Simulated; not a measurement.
# O4P4H2Li2, r2SCAN: a self-consistent calculation at fixed positions

Program: an electronic-structure code (development build), plane waves with its own PAW datasets. The cell is a known structure type with other elements put in, at an estimated volume. It was generated, and needn't be a real material.

## Input

Lengths are in Å, energies in eV and positions fractional. Keys for the starting density, mixing and convergence are left out.

```yaml
crystal:
  lattice:
    - [3.715856, 0.0, 0.0]
    - [1.076788, 5.379045, 0.0]
    - [0.490477, 1.841915, 8.09523]
  atoms:
    - { symbol: O, position: [0.89721, 0.81525, 0.71909] }
    - { symbol: O, position: [0.10279, 0.18475, 0.28091] }
    - { symbol: O, position: [0.59625, 0.27147, 0.64509] }
    - { symbol: O, position: [0.40375, 0.72853, 0.35491] }
    - { symbol: P, position: [0.7996, 0.06094, 0.75257] }
    - { symbol: P, position: [0.2004, 0.93906, 0.24743] }
    - { symbol: P, position: [0.9194, 0.10644, 0.93227] }
    - { symbol: P, position: [0.0806, 0.89356, 0.06773] }
    - { symbol: H, position: [0.860289, 0.321404, 0.94742] }
    - { symbol: H, position: [0.139711, 0.678596, 0.05258] }
    - { symbol: Li, position: [0.4499, 0.6788, 0.6228] }
    - { symbol: Li, position: [0.5501, 0.3212, 0.3772] }
kpoints:
  mp_grid: { grid: [5, 4, 3], shift: [0.0, 0.0, 0.0] }
magnetization:
  spin_polarized: false
scf:
  occupations: { method: fermi_dirac }
  lower_state_search: "off"
hamiltonian:
  pseudopotentials: { kind: paw }
  xc: r2scan
basis:
  ecutwfc: 500
```

## Result

- Free energy: -5735.1238 eV per cell, -477.9270 eV per atom (its zero depends on the PAW datasets)
- Energy extrapolated to zero smearing: -5735.0779 eV per cell
- Valence electrons: 52
- k-points at the start of the run: 31
- Spin: not polarised

Electrons near each atom are the smooth valence density's integral over a sphere (radii in Å: O 0.95, P 1.39, H 0.66, Li 1.40). The spheres may overlap, only waves up to 11 Å⁻¹ are summed, and the values aren't ionic charges.

| Atom | Electrons |
|---|---|
| O 1 | 6.01 |
| O 2 | 6.01 |
| O 3 | 6.03 |
| O 4 | 6.03 |
| P 5 | 9.48 |
| P 6 | 9.48 |
| P 7 | 7.27 |
| P 8 | 7.27 |
| H 9 | 0.97 |
| H 10 | 0.97 |
| Li 11 | 2.64 |
| Li 12 | 2.64 |

Long-wave Fourier components of the smooth valence density, as its integral over the cell times exp(-iG·r), in electrons:

| h k l | d, Å | Re | Im |
|---|---|---|---|
| 0 0 1 | 8.095 | -3.25 | 0.00 |
| 0 1 0 | 5.245 | 12.2 | 0.00 |
| 0 1 1 | 4.929 | 6.68 | 0.00 |
| 0 0 2 | 4.048 | -12.3 | 0.00 |
| 0 1 -1 | 4.014 | 4.93 | 0.00 |
| 1 0 0 | 3.643 | 3.22 | 0.00 |
| 0 1 2 | 3.616 | -4.74 | 0.00 |
| 1 0 1 | 3.341 | -3.65 | 0.00 |
| 1 0 -1 | 3.304 | 24.8 | 0.00 |
| 1 1 0 | 3.297 | 14.7 | 0.00 |
| 1 1 1 | 3.231 | -15.5 | 0.00 |
| 0 1 -2 | 2.908 | -4.68 | 0.00 |
| 1 1 -1 | 2.902 | 12.4 | 0.00 |
| 1 1 2 | 2.772 | 8.91 | 0.00 |

This state isn't known to be the ground state.
